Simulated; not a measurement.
# Ca4Sb4Cu4, a composed functional: a self-consistent calculation at fixed positions

Program: an electronic-structure code (development build), plane waves with its own PAW datasets. The cell is a slab in vacuum. It was generated, and needn't be a real material.

## Input

Lengths are in Å, energies in eV and positions fractional. Keys for the starting density, mixing and convergence are left out.

```yaml
crystal:
  lattice:
    - [4.614189, 0.0, 0.0]
    - [0.383261, 8.212521, 0.0]
    - [0.0, 0.0, 23.92134737]
  atoms:
    - { symbol: Ca, position: [0.60908, 0.011474, 0.48422211] }
    - { symbol: Ca, position: [0.158709, 0.030137, 0.64419389] }
    - { symbol: Ca, position: [0.612233, 0.539739, 0.47642371] }
    - { symbol: Ca, position: [0.166762, 0.511094, 0.64466885] }
    - { symbol: Sb, position: [0.492854, 0.753822, 0.35533116] }
    - { symbol: Sb, position: [0.187124, 0.778914, 0.54502466] }
    - { symbol: Sb, position: [0.121367, 0.267943, 0.41528288] }
    - { symbol: Sb, position: [0.700541, 0.286477, 0.57848968] }
    - { symbol: Cu, position: [0.564134, 0.264164, 0.35908043] }
    - { symbol: Cu, position: [0.187682, 0.305845, 0.53908766] }
    - { symbol: Cu, position: [0.061797, 0.788726, 0.40798507] }
    - { symbol: Cu, position: [0.638461, 0.788889, 0.59108295] }
kpoints:
  mp_grid: { grid: [4, 3, 1], shift: [0.5, 0.5, 0.0] }
magnetization:
  spin_polarized: false
scf:
  occupations: { method: fermi_dirac }
  lower_state_search: "off"
hamiltonian:
  pseudopotentials: { kind: paw }
  xc:
    exchange: { pbe: { weight: 1.0, kappa: 1.101, mu: 0.197 } }
    correlation: pbe
efield:
  axis: 3
  dipole_correction: true
  amplitude: 0.097
basis:
  ecutwfc: 420
```

## Result

- Free energy: -59598.5250 eV per cell, -4966.5437 eV per atom (its zero depends on the PAW datasets)
- Energy extrapolated to zero smearing: -59598.3864 eV per cell
- Valence electrons: 176
- k-points at the start of the run: 6
- Spin: not polarised

Electrons near each atom are the smooth valence density's integral over a sphere (radii in Å: Ca 1.40, Sb 1.40, Cu 1.40). The spheres may overlap, only waves up to 11 Å⁻¹ are summed, and the values aren't ionic charges.

| Atom | Electrons |
|---|---|
| Ca 1 | 8.35 |
| Ca 2 | 8.31 |
| Ca 3 | 8.35 |
| Ca 4 | 8.32 |
| Sb 5 | 13.00 |
| Sb 6 | 13.24 |
| Sb 7 | 13.05 |
| Sb 8 | 13.26 |
| Cu 9 | 18.17 |
| Cu 10 | 18.49 |
| Cu 11 | 18.34 |
| Cu 12 | 18.44 |

Long-wave Fourier components of the smooth valence density, as its integral over the cell times exp(-iG·r), in electrons:

| h k l | d, Å | Re | Im |
|---|---|---|---|
| 0 0 1 | 23.921 | -143 | -5.21 |
| 0 0 2 | 11.961 | 65.4 | 2.64 |
| 0 1 0 | 8.213 | -0.80 | 1.02 |
| 0 0 3 | 7.974 | 10.5 | 9.54 |
| 0 1 1 | 7.768 | -1.28 | -0.66 |
| 0 1 -1 | 7.768 | 3.20 | -0.16 |
| 0 1 2 | 6.770 | 1.34 | -0.39 |
| 0 1 -2 | 6.770 | -4.40 | -2.28 |
| 0 0 4 | 5.980 | -48.1 | -25.2 |
| 0 1 3 | 5.721 | 1.99 | 2.03 |
| 0 1 -3 | 5.721 | 3.21 | 6.27 |
| 0 1 4 | 4.834 | -8.29 | -4.68 |
| 0 1 -4 | 4.834 | 0.47 | -11.4 |
| 0 0 5 | 4.784 | 42.7 | 34.6 |

This state isn't known to be the ground state.
